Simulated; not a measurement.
# ScC2, PBE: a self-consistent calculation at fixed positions

Program: an electronic-structure code (development build), plane waves with its own PAW datasets. The cell is a known structure type with other elements put in, at an estimated volume, with no exact symmetry. It was generated, and needn't be a real material.

## Input

Lengths are in Å, energies in eV and positions fractional. Keys for the starting density, mixing and convergence are left out.

```yaml
crystal:
  lattice:
    - [-0.01096224, 3.51429511, -0.07949892]
    - [3.57865584, -0.01096224, 0.001976]
    - [1.78219536, 1.81810676, -2.90732036]
  atoms:
    - { symbol: Sc, position: [0.002304, 0.010029, 0.981732] }
    - { symbol: C, position: [0.374365, 0.384057, 0.190898] }
    - { symbol: C, position: [0.588912, 0.584228, 0.777149] }
kpoints:
  mp_grid: { grid: [6, 6, 6], shift: [0.5, 0.5, 0.0] }
magnetization:
  spin_polarized: false
scf:
  occupations: { method: gaussian, width: 0.0196 }
  lower_state_search: "off"
hamiltonian:
  pseudopotentials: { kind: paw }
  xc: pbe
basis:
  ecutwfc: 420
```

## Result

- Free energy: -2637.5345 eV per cell, -879.1782 eV per atom (its zero depends on the PAW datasets)
- Energy extrapolated to zero smearing: -2637.5343 eV per cell
- Valence electrons: 19
- k-points at the start of the run: 108
- Spin: not polarised

Electrons near each atom are the smooth valence density's integral over a sphere (radii in Å: Sc 1.40, C 1.06). The spheres may overlap, only waves up to 11 Å⁻¹ are summed, and the values aren't ionic charges.

| Atom | Electrons |
|---|---|
| Sc 1 | 9.62 |
| C 2 | 4.51 |
| C 3 | 4.51 |

Long-wave Fourier components of the smooth valence density, as its integral over the cell times exp(-iG·r), in electrons:

| h k l | d, Å | Re | Im |
|---|---|---|---|
| 1 0 1 | 3.057 | 2.54 | -0.21 |
| 0 1 0 | 3.037 | 2.48 | -0.80 |
| 0 1 1 | 3.034 | 2.67 | -0.43 |
| 1 0 0 | 2.935 | 2.58 | -0.52 |
| 0 0 1 | 2.866 | 6.96 | 0.79 |
| 1 -1 0 | 2.514 | 9.31 | 0.32 |
| 1 1 1 | 2.499 | 9.05 | 1.40 |
| 1 -1 1 | 1.922 | 4.51 | 0.71 |
| 1 1 2 | 1.914 | 4.35 | 0.83 |
| 1 -1 -1 | 1.859 | 4.16 | -0.29 |
| 1 1 0 | 1.854 | 4.21 | -0.16 |
| 0 2 1 | 1.789 | 5.34 | 0.55 |
| 2 0 1 | 1.756 | 5.10 | 0.90 |
| 1 0 2 | 1.712 | 3.42 | 0.78 |

This state isn't known to be the ground state.
